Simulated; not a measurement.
# Na4Ag2As2, BLYP with spin-orbit coupling: a self-consistent calculation at fixed positions

Program: an electronic-structure code (development build), plane waves with its own PAW datasets. The cell is strained, with displaced atoms. It was generated, and needn't be a real material.

## Input

Lengths are in Å, energies in eV and positions fractional. Keys for the starting density, mixing and convergence are left out.

```yaml
crystal:
  lattice:
    - [4.353884, 3.682181, 0.020571]
    - [4.307585, -3.626886, 0.010218]
    - [-0.019581, -0.007863, -5.481624]
  atoms:
    - { symbol: Na, position: [0.683724, 0.979439, 0.734042] }
    - { symbol: Na, position: [0.336023, 0.034803, 0.224926] }
    - { symbol: Na, position: [0.983177, 0.700574, 0.248997] }
    - { symbol: Na, position: [0.006161, 0.290962, 0.762031] }
    - { symbol: Ag, position: [0.534276, 0.495432, 0.998569] }
    - { symbol: Ag, position: [0.491881, 0.511807, 0.515211] }
    - { symbol: As, position: [0.208982, 0.82993, 0.741302] }
    - { symbol: As, position: [0.791909, 0.191255, 0.239001] }
kpoints:
  mp_grid: { grid: [3, 3, 4], shift: [0.5, 0.5, 0.0] }
magnetization:
  noncollinear: true
  spin_orbit: true
scf:
  occupations: { method: gaussian, width: 0.0848 }
hamiltonian:
  pseudopotentials: { kind: paw_fr }
  xc: blyp
basis:
  ecutwfc: 420
```

## Result

- Free energy: -30910.7183 eV per cell, -3863.8398 eV per atom (its zero depends on the PAW datasets)
- Energy extrapolated to zero smearing: -30910.7183 eV per cell
- Valence electrons: 104
- k-points at the start of the run: 19
- Spin: spinor wavefunctions, with every site's spin moment under 0.01 μB

Electrons near each atom are the smooth valence density's integral over a sphere (radii in Å: Na 1.40, Ag 1.40, As 1.40). The spheres may overlap, only waves up to 11 Å⁻¹ are summed, and the values aren't ionic charges.

| Atom | Electrons |
|---|---|
| Na 1 | 8.32 |
| Na 2 | 8.31 |
| Na 3 | 8.29 |
| Na 4 | 8.35 |
| Ag 5 | 18.17 |
| Ag 6 | 18.14 |
| As 7 | 14.10 |
| As 8 | 14.15 |

Long-wave Fourier components of the smooth valence density, as the integral over the cell of the density times exp(-iG·r), in electrons:

| h k l | d, Å | Re | Im |
|---|---|---|---|
| 1 0 0 | 5.621 | -17.6 | 3.68 |
| 0 1 0 | 5.551 | -10.9 | -0.81 |
| 0 0 1 | 5.481 | 1.37 | 1.79 |
| 1 1 0 | 4.330 | 40.4 | -4.25 |
| 1 0 -1 | 3.938 | -10.4 | 4.50 |
| 1 0 1 | 3.911 | 11.6 | 2.84 |
| 0 1 -1 | 3.905 | 10.0 | -4.08 |
| 0 1 1 | 3.896 | -9.73 | -3.24 |
| 1 -1 0 | 3.654 | 3.19 | -2.78 |
| 1 1 -1 | 3.410 | -6.52 | -6.97 |
| 1 1 1 | 3.386 | 5.37 | -0.75 |
| 1 -1 -1 | 3.045 | 12.0 | -7.35 |
| 1 -1 1 | 3.037 | -13.3 | -2.79 |
| 2 0 0 | 2.810 | 11.6 | -1.93 |

This state isn't known to be the ground state.
